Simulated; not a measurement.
# Cu2Bi2, PBE: a self-consistent calculation at fixed positions

Program: an electronic-structure code (development build), plane waves with its own PAW datasets. The cell is a known structure type with other elements put in, then strained and with its atoms displaced. It was generated, and needn't be a real material.

## Input

Lengths are in Å, energies in eV and positions fractional. Keys for the starting density, mixing and convergence are left out.

```yaml
crystal:
  lattice:
    - [3.784997, -0.073412, 0.024704]
    - [-1.956075, 3.417853, -0.017829]
    - [-1.872174, 1.153126, 6.528359]
  atoms:
    - { symbol: Cu, position: [0.381171, 0.673295, 0.094483] }
    - { symbol: Cu, position: [0.621282, 0.406535, 0.889745] }
    - { symbol: Bi, position: [0.128501, 0.922448, 0.308293] }
    - { symbol: Bi, position: [0.926331, 0.114594, 0.690142] }
kpoints:
  mp_grid: { grid: [6, 5, 3], shift: [0.5, 0.0, 0.0] }
magnetization:
  spin_polarized: false
scf:
  occupations: { method: fermi_dirac }
  lower_state_search: "off"
hamiltonian:
  pseudopotentials: { kind: paw }
  xc: pbe
basis:
  ecutwfc: 420
```

## Result

- Free energy: -38042.1350 eV per cell, -9510.5337 eV per atom (its zero depends on the PAW datasets)
- Energy extrapolated to zero smearing: -38042.0995 eV per cell
- Valence electrons: 68
- k-points at the start of the run: 45
- Spin: not polarised

Electrons near each atom are the smooth valence density's integral over a sphere (radii in Å: Cu 1.40, Bi 1.40). The spheres may overlap, only waves up to 11 Å⁻¹ are summed, and the values aren't ionic charges.

| Atom | Electrons |
|---|---|
| Cu 1 | 18.63 |
| Cu 2 | 18.73 |
| Bi 3 | 12.90 |
| Bi 4 | 12.92 |

Long-wave Fourier components of the smooth valence density, as the integral over the cell of the density times exp(-iG·r), in electrons:

| h k l | d, Å | Re | Im |
|---|---|---|---|
| 0 0 1 | 6.542 | 19.2 | 1.37 |
| 0 1 0 | 3.332 | -5.43 | 3.38 |
| 1 -1 -1 | 3.301 | -5.16 | -4.41 |
| 0 0 2 | 3.271 | -4.33 | 0.70 |
| 1 0 0 | 3.210 | -8.49 | -2.17 |
| 0 1 1 | 3.192 | 1.24 | 0.10 |
| 1 -1 0 | 3.188 | 4.86 | -0.45 |
| 1 0 -1 | 3.075 | -0.90 | -0.45 |
| 0 1 -1 | 2.787 | -38.2 | 9.61 |
| 1 -1 -2 | 2.754 | -39.2 | -3.08 |
| 1 0 1 | 2.721 | -39.2 | 0.80 |
| 1 -1 1 | 2.567 | 2.03 | 5.20 |
| 0 1 2 | 2.557 | 1.22 | -0.78 |
| 1 0 -2 | 2.491 | -0.31 | 0.98 |

This state isn't known to be the ground state.
